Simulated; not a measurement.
# Br6C2H2, BLYP: a self-consistent calculation at fixed positions

Program: an electronic-structure code (development build), plane waves with its own PAW datasets. The cell is strained, with displaced atoms. It was generated, and needn't be a real material.

## Input

Lengths are in Å, energies in eV and positions fractional. Keys for the starting density, mixing and convergence are left out.

```yaml
crystal:
  lattice:
    - [3.12513, 5.428774, -0.119465]
    - [-3.178117, 5.459366, -0.069481]
    - [-0.05759, -0.125687, 7.400904]
  atoms:
    - { symbol: Br, position: [0.695726, 0.943288, 0.997437] }
    - { symbol: Br, position: [0.058332, 0.633004, 0.502139] }
    - { symbol: Br, position: [0.360053, 0.682489, 0.992967] }
    - { symbol: Br, position: [0.294186, 0.076638, 0.4904] }
    - { symbol: Br, position: [0.951074, 0.374555, 0.994956] }
    - { symbol: Br, position: [0.626674, 0.309089, 0.513332] }
    - { symbol: C, position: [0.670466, 0.6653, 0.076585] }
    - { symbol: C, position: [0.327326, 0.349258, 0.588855] }
    - { symbol: H, position: [0.675827, 0.667462, 0.237492] }
    - { symbol: H, position: [0.327381, 0.343593, 0.731973] }
kpoints:
  mp_grid: { grid: [4, 4, 3], shift: [0.5, 0.5, 0.0] }
magnetization:
  spin_polarized: false
scf:
  occupations: { method: fermi_dirac, width: 0.0989 }
  lower_state_search: "off"
hamiltonian:
  pseudopotentials: { kind: paw }
  xc: blyp
basis:
  ecutwfc: 420
```

## Result

- Free energy: -17302.5600 eV per cell, -1730.2560 eV per atom (its zero depends on the PAW datasets)
- Energy extrapolated to zero smearing: -17302.5600 eV per cell
- Valence electrons: 52
- k-points at the start of the run: 24
- Spin: not polarised

Electrons near each atom are the smooth valence density's integral over a sphere (radii in Å: Br 1.40, C 1.06, H 0.66). The spheres may overlap, only waves up to 11 Å⁻¹ are summed, and the values aren't ionic charges.

| Atom | Electrons |
|---|---|
| Br 1 | 6.16 |
| Br 2 | 6.28 |
| Br 3 | 6.13 |
| Br 4 | 6.16 |
| Br 5 | 6.20 |
| Br 6 | 6.25 |
| C 7 | 3.95 |
| C 8 | 4.22 |
| H 9 | 0.76 |
| H 10 | 0.92 |

Long-wave Fourier components of the smooth valence density, as its integral over the cell times exp(-iG·r), in electrons:

| h k l | d, Å | Re | Im |
|---|---|---|---|
| 0 0 1 | 7.397 | 0.11 | 1.02 |
| 0 1 0 | 5.478 | -6.15 | -0.36 |
| 1 1 0 | 5.441 | -5.37 | 1.28 |
| 1 0 0 | 5.430 | -4.17 | -0.73 |
| 1 1 -1 | 4.457 | 3.87 | -9.86 |
| 1 0 -1 | 4.443 | -3.35 | 9.90 |
| 0 1 -1 | 4.410 | -3.71 | 10.7 |
| 0 1 1 | 4.395 | 3.71 | 9.10 |
| 1 0 1 | 4.314 | 3.36 | 9.22 |
| 1 1 1 | 4.313 | -4.23 | -8.30 |
| 0 0 2 | 3.699 | 23.9 | -4.73 |
| 1 2 0 | 3.158 | -2.49 | 0.20 |
| 1 -1 0 | 3.151 | -1.60 | 0.32 |
| 2 1 0 | 3.130 | -3.09 | -0.80 |

This state isn't known to be the ground state.
